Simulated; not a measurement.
# BaSb2O6, PBE: a self-consistent calculation at fixed positions

Program: an electronic-structure code (development build), plane waves with its own PAW datasets. The cell is a slab in vacuum. It was generated, and needn't be a real material.

## Input

Lengths are in Å, energies in eV and positions fractional. Keys for the starting density, mixing and convergence are left out.

```yaml
crystal:
  lattice:
    - [5.527297, 0.0, 0.0]
    - [2.852249, -4.615102, 0.0]
    - [0.0, 0.0, 22.81212239]
  atoms:
    - { symbol: Ba, position: [0.98762, 0.050291, 0.58805511] }
    - { symbol: Sb, position: [0.328413, 0.355692, 0.46174123] }
    - { symbol: Sb, position: [0.652727, 0.706949, 0.46369202] }
    - { symbol: O, position: [0.617009, 0.391032, 0.41673575] }
    - { symbol: O, position: [0.365769, 0.023448, 0.41576092] }
    - { symbol: O, position: [0.012511, 0.612334, 0.41194489] }
    - { symbol: O, position: [0.658792, 0.020079, 0.50622665] }
    - { symbol: O, position: [0.402647, 0.624588, 0.50425673] }
    - { symbol: O, position: [0.987841, 0.389481, 0.50299654] }
kpoints:
  mp_grid: { grid: [4, 4, 1], shift: [0.5, 0.5, 0.0] }
magnetization:
  spin_polarized: false
scf:
  occupations: { method: fermi_dirac }
hamiltonian:
  pseudopotentials: { kind: paw }
  xc: pbe
basis:
  ecutwfc: 420
efield:
  axis: 3
  dipole_correction: true
```

## Result

- Free energy: -22318.3434 eV per cell, -2479.8159 eV per atom (its zero depends on the PAW datasets)
- Energy extrapolated to zero smearing: -22318.2593 eV per cell
- Valence electrons: 76
- k-points at the start of the run: 8
- Spin: not polarised

Electrons near each atom are the smooth valence density's integral over a sphere (radii in Å: Ba 1.40, Sb 1.40, O 0.95). The spheres may overlap, only waves up to 11 Å⁻¹ are summed, and the values aren't ionic charges.

| Atom | Electrons |
|---|---|
| Ba 1 | 7.30 |
| Sb 2 | 13.97 |
| Sb 3 | 13.96 |
| O 4 | 5.60 |
| O 5 | 5.68 |
| O 6 | 5.63 |
| O 7 | 5.73 |
| O 8 | 5.81 |
| O 9 | 5.75 |

Long-wave Fourier components of the smooth valence density, as its integral over the cell times exp(-iG·r), in electrons:

| h k l | d, Å | Re | Im |
|---|---|---|---|
| 0 0 1 | 22.812 | -70.4 | -10.6 |
| 0 0 2 | 11.406 | 55.6 | 19.6 |
| 0 0 3 | 7.604 | -36.4 | -25.2 |
| 0 0 4 | 5.703 | 18.3 | 26.3 |
| 1 1 0 | 4.782 | -9.37 | 0.47 |
| 1 0 0 | 4.702 | -10.0 | 0.80 |
| 1 1 1 | 4.680 | 10.7 | 6.55 |
| 1 1 -1 | 4.680 | 8.23 | -7.65 |
| 0 1 0 | 4.615 | -9.84 | -0.90 |
| 1 0 1 | 4.605 | 9.25 | 5.70 |
| 1 0 -1 | 4.605 | 11.4 | -7.50 |
| 0 0 5 | 4.562 | -5.09 | -23.2 |
| 0 1 1 | 4.524 | 10.9 | 7.31 |
| 0 1 -1 | 4.524 | 8.93 | -6.11 |

This state isn't known to be the ground state.
